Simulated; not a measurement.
# InO4, r2SCAN: a self-consistent calculation at fixed positions

Program: an electronic-structure code (development build), plane waves with its own PAW datasets. The system is an isolated atom, molecule or cluster in a periodic box.

## Input

Lengths are in Å, energies in eV and positions fractional. Keys for the starting density, mixing and convergence are left out.

```yaml
crystal:
  lattice:
    - [13.280017, 0.0, 0.0]
    - [0.0, 13.280017, 0.0]
    - [0.0, 0.0, 13.280017]
  atoms:
    - { symbol: In, position: [0.5, 0.5, 0.5] }
    - { symbol: O, position: [0.633913007, 0.5, 0.5] }
    - { symbol: O, position: [0.5, 0.633913007, 0.5] }
    - { symbol: O, position: [0.366086993, 0.5, 0.5] }
    - { symbol: O, position: [0.5, 0.366086993, 0.5] }
kpoints:
  mp_grid: { grid: [1, 1, 1], shift: [0.0, 0.0, 0.0] }
magnetization:
  spin_polarized: true
scf:
  occupations: { method: methfessel_paxton, width: 0.1704 }
hamiltonian:
  pseudopotentials: { kind: paw }
  xc: r2scan
basis:
  ecutwfc: 500
```

## Result

- Free energy: -7867.9941 eV per cell, -1573.5988 eV per atom (its zero depends on the PAW datasets)
- Energy extrapolated to zero smearing: -7867.9945 eV per cell
- Valence electrons: 37
- k-points at the start of the run: 1 (the crystal's symmetry wasn't imposed)
- Spin: collinear
- Total spin moment of the cell: about -1.0 μB

Electrons near each atom are the smooth valence density's integral over a sphere (radii in Å: In 1.40, O 0.95). The spheres may overlap, only waves up to 11 Å⁻¹ are summed, and the values aren't ionic charges. The spin moments are the program's own, from other spheres that don't overlap.

| Atom | Electrons | Spin moment, μB |
|---|---|---|
| In 1 | 13.48 | -0.02 |
| O 2 | 5.45 | -0.88 |
| O 3 | 5.45 | -0.79 |
| O 4 | 5.45 | 0.81 |
| O 5 | 5.51 | 0.07 |

Long-wave Fourier components of the smooth valence density, as its integral over the cell times exp(-iG·r), in electrons:

| h k l | d, Å | Re | Im |
|---|---|---|---|
| 0 0 1 | 13.280 | -36.2 | 0.00 |
| 0 1 0 | 13.280 | -32.1 | -0.12 |
| 1 0 0 | 13.280 | -32.1 | -0.01 |
| 0 1 1 | 9.390 | 31.4 | 0.10 |
| 0 1 -1 | 9.390 | 31.4 | 0.10 |
| 1 0 1 | 9.390 | 31.4 | 0.01 |
| 1 0 -1 | 9.390 | 31.4 | 0.01 |
| 1 1 0 | 9.390 | 27.3 | 0.12 |
| 1 -1 0 | 9.390 | 27.3 | -0.11 |
| 1 1 1 | 7.667 | -26.8 | -0.10 |
| 1 1 -1 | 7.667 | -26.7 | -0.12 |
| 1 -1 1 | 7.667 | -26.8 | 0.09 |
| 1 -1 -1 | 7.667 | -26.7 | 0.11 |
| 0 0 2 | 6.640 | 33.9 | 0.00 |

This state isn't known to be the ground state.
